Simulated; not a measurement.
# Ge2LaHg2, a composed functional: a self-consistent calculation at fixed positions

Program: an electronic-structure code (development build), plane waves with its own PAW datasets. The cell is a known structure type with other elements put in, then strained and with its atoms displaced. It was generated, and needn't be a real material.

## Input

Lengths are in Å, energies in eV and positions fractional. Keys for the starting density, mixing and convergence are left out.

```yaml
crystal:
  lattice:
    - [-0.111206, 4.684576, -0.144124]
    - [4.614907, -0.111206, 0.042254]
    - [2.197403, 2.472403, -5.953924]
  atoms:
    - { symbol: Ge, position: [0.32204, 0.359763, 0.258282] }
    - { symbol: Ge, position: [0.6461, 0.605907, 0.771727] }
    - { symbol: La, position: [0.998435, 0.000927, 0.993626] }
    - { symbol: Hg, position: [0.73103, 0.23682, 0.506655] }
    - { symbol: Hg, position: [0.23647, 0.733525, 0.49438] }
kpoints:
  mp_grid: { grid: [4, 4, 3], shift: [0.5, 0.0, 0.0] }
magnetization:
  spin_polarized: false
scf:
  occupations: { method: gaussian, width: 0.0622 }
  lower_state_search: "off"
hamiltonian:
  pseudopotentials: { kind: paw }
  xc: { exchange: { rpw86: 0.3, pbe: 0.7 }, correlation: pbe }
basis:
  ecutwfc: 420
```

## Result

- Free energy: -42552.2531 eV per cell, -8510.4506 eV per atom (its zero depends on the PAW datasets)
- Energy extrapolated to zero smearing: -42552.2501 eV per cell
- Valence electrons: 79
- k-points at the start of the run: 24
- Spin: not polarised

Electrons near each atom are the smooth valence density's integral over a sphere (radii in Å: Ge 1.40, La 1.40, Hg 1.40). The spheres may overlap, only waves up to 11 Å⁻¹ are summed, and the values aren't ionic charges.

| Atom | Electrons |
|---|---|
| Ge 1 | 12.88 |
| Ge 2 | 12.82 |
| La 3 | 8.08 |
| Hg 4 | 18.66 |
| Hg 5 | 18.70 |

Long-wave Fourier components of the smooth valence density, as its integral over the cell times exp(-iG·r), in electrons:

| h k l | d, Å | Re | Im |
|---|---|---|---|
| 0 0 1 | 5.894 | -25.8 | 0.35 |
| 1 0 1 | 4.439 | -14.3 | 0.13 |
| 0 1 0 | 4.317 | -10.3 | -1.84 |
| 0 1 1 | 4.270 | -8.88 | 0.12 |
| 1 0 0 | 4.256 | -6.25 | -1.19 |
| 1 -1 0 | 3.362 | -2.62 | -0.32 |
| 1 1 1 | 3.208 | -2.33 | -2.65 |
| 1 0 2 | 3.103 | 14.5 | -0.24 |
| 0 1 -1 | 3.015 | 15.9 | 2.34 |
| 1 -1 1 | 2.994 | 34.3 | -0.20 |
| 0 1 2 | 2.967 | 14.2 | -0.91 |
| 0 0 2 | 2.947 | 9.58 | 3.75 |
| 1 0 -1 | 2.920 | 20.5 | 3.06 |
| 1 1 2 | 2.855 | 32.6 | 4.88 |

This state isn't known to be the ground state.
